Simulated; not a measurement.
# Ni2Te2, PBE +U: a self-consistent calculation at fixed positions

Program: an electronic-structure code (development build), plane waves with its own PAW datasets. The cell is a known structure type with other elements put in, at an estimated volume. It was generated, and needn't be a real material.

## Input

Lengths are in Å, energies in eV and positions fractional. Keys for the starting density, mixing and convergence are left out.

```yaml
crystal:
  lattice:
    - [2.81099019, 2.81099019, 0.0]
    - [-2.81099019, 2.81099019, 0.0]
    - [0.0, 0.0, 5.62198037]
  atoms:
    - { symbol: Ni, position: [0.0, 0.0, 0.0], spin: 2.0 }
    - { symbol: Ni, position: [0.5, 0.5, 0.5], spin: -2.0 }
    - { symbol: Te, position: [0.0, 0.0, 0.5] }
    - { symbol: Te, position: [0.5, 0.5, 0.0] }
kpoints:
  mp_grid: { grid: [5, 5, 3], shift: [0.0, 0.0, 0.5] }
magnetization:
  spin_polarized: true
scf:
  occupations: { method: fermi_dirac, width: 0.0222 }
hamiltonian:
  pseudopotentials: { kind: paw }
  xc: pbe
  hubbard:
    projectors: all-electron-ortho-atomic
    sites: [{ species: Ni, l: d, u_eff: 1.86 }]
basis:
  ecutwfc: 420
```

## Result

- Free energy: -25637.4345 eV per cell, -6409.3586 eV per atom (its zero depends on the PAW datasets)
- Energy extrapolated to zero smearing: -25637.4323 eV per cell
- Valence electrons: 68
- k-points at the start of the run: 12
- Spin: collinear
- Total spin moment of the cell: about 0.0 μB

Electrons near each atom are the smooth valence density's integral over a sphere (radii in Å: Ni 1.38, Te 1.40). The spheres may overlap, only waves up to 11 Å⁻¹ are summed, and the values aren't ionic charges. The spin moments are the program's own, from other spheres that don't overlap.

| Atom | Electrons | Spin moment, μB |
|---|---|---|
| Ni 1 | 17.23 | 0.72 |
| Ni 2 | 17.23 | -0.72 |
| Te 3 | 14.04 | -0.01 |
| Te 4 | 14.04 | 0.01 |

Long-wave Fourier components of the smooth valence density, as the integral over the cell of the density times exp(-iG·r), in electrons:

| h k l | d, Å | Re | Im |
|---|---|---|---|
| 0 1 1 | 3.246 | 8.22 | 0.00 |
| 0 1 -1 | 3.246 | 8.22 | 0.00 |
| 1 0 1 | 3.246 | 8.22 | 0.00 |
| 1 0 -1 | 3.246 | 8.22 | 0.00 |
| 1 1 0 | 2.811 | 43.8 | 0.00 |
| 1 -1 0 | 2.811 | 43.8 | 0.00 |
| 0 0 2 | 2.811 | 43.9 | 0.00 |
| 0 2 0 | 1.988 | 32.8 | 0.00 |
| 2 0 0 | 1.988 | 32.8 | 0.00 |
| 1 1 2 | 1.988 | 32.8 | 0.00 |
| 1 1 -2 | 1.988 | 32.8 | 0.00 |
| 1 -1 2 | 1.988 | 32.8 | 0.00 |
| 1 -1 -2 | 1.988 | 32.8 | 0.00 |
| 1 2 1 | 1.695 | 8.66 | 0.00 |

This state isn't known to be the ground state.
